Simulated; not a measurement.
# As4Ca2CdZn3, PBE: a self-consistent calculation at fixed positions

Program: an electronic-structure code (development build), plane waves with its own PAW datasets. The cell is a crystal's, with a point defect. It was generated, and needn't be a real material.

## Input

Lengths are in Å, energies in eV and positions fractional. Keys for the starting density, mixing and convergence are left out.

```yaml
crystal:
  lattice:
    - [6.262048, 3.682339, 0.069604]
    - [-2.065082, 3.64377, 0.115471]
    - [4.124939, 0.221556, 7.062065]
  atoms:
    - { symbol: As, position: [0.056913, 0.63888, 0.281996] }
    - { symbol: As, position: [0.518986, 0.116962, 0.258414] }
    - { symbol: As, position: [0.457208, 0.904698, 0.718483] }
    - { symbol: As, position: [0.979283, 0.372889, 0.725254] }
    - { symbol: Ca, position: [0.004135, 0.069114, 0.007044] }
    - { symbol: Ca, position: [0.490865, 0.496834, 0.993197] }
    - { symbol: Cd, position: [0.329463, 0.255718, 0.595861] }
    - { symbol: Zn, position: [0.836498, 0.781806, 0.670568] }
    - { symbol: Zn, position: [0.182749, 0.197706, 0.351988] }
    - { symbol: Zn, position: [0.618395, 0.647855, 0.364889] }
kpoints:
  mp_grid: { grid: [3, 5, 3], shift: [0.5, 0.0, 0.0] }
magnetization:
  spin_polarized: false
scf:
  occupations: { method: fermi_dirac }
  lower_state_search: "off"
hamiltonian:
  pseudopotentials: { kind: paw }
  xc: pbe
basis:
  ecutwfc: 420
```

## Result

- Free energy: -41272.7468 eV per cell, -4127.2747 eV per atom (its zero depends on the PAW datasets)
- Energy extrapolated to zero smearing: -41272.7414 eV per cell
- Valence electrons: 136
- k-points at the start of the run: 23
- Spin: not polarised

Electrons near each atom are the smooth valence density's integral over a sphere (radii in Å: As 1.40, Ca 1.40, Cd 1.40, Zn 1.40). The spheres may overlap, only waves up to 11 Å⁻¹ are summed, and the values aren't ionic charges.

| Atom | Electrons |
|---|---|
| As 1 | 14.18 |
| As 2 | 14.52 |
| As 3 | 14.32 |
| As 4 | 14.52 |
| Ca 5 | 8.41 |
| Ca 6 | 8.44 |
| Cd 7 | 19.30 |
| Zn 8 | 11.36 |
| Zn 9 | 11.68 |
| Zn 10 | 11.27 |

Long-wave Fourier components of the smooth valence density, as its integral over the cell times exp(-iG·r), in electrons:

| h k l | d, Å | Re | Im |
|---|---|---|---|
| 0 0 1 | 7.076 | -25.4 | 2.82 |
| 1 0 1 | 6.511 | 2.83 | 13.4 |
| 1 0 0 | 6.413 | -6.91 | -14.8 |
| 0 1 0 | 4.072 | 0.69 | -11.5 |
| 1 0 2 | 3.990 | -8.00 | -2.00 |
| 0 1 -1 | 3.953 | -0.55 | 1.62 |
| 1 0 -1 | 3.923 | 7.58 | 5.88 |
| 1 1 0 | 3.649 | -40.6 | -2.42 |
| 2 0 1 | 3.631 | -26.5 | -6.70 |
| 1 -1 1 | 3.601 | -22.4 | 8.42 |
| 0 0 2 | 3.538 | -33.2 | -5.89 |
| 1 1 1 | 3.321 | 46.3 | -10.6 |
| 1 -1 0 | 3.260 | 13.2 | -5.57 |
| 2 0 2 | 3.255 | 15.3 | 7.92 |

This state isn't known to be the ground state.
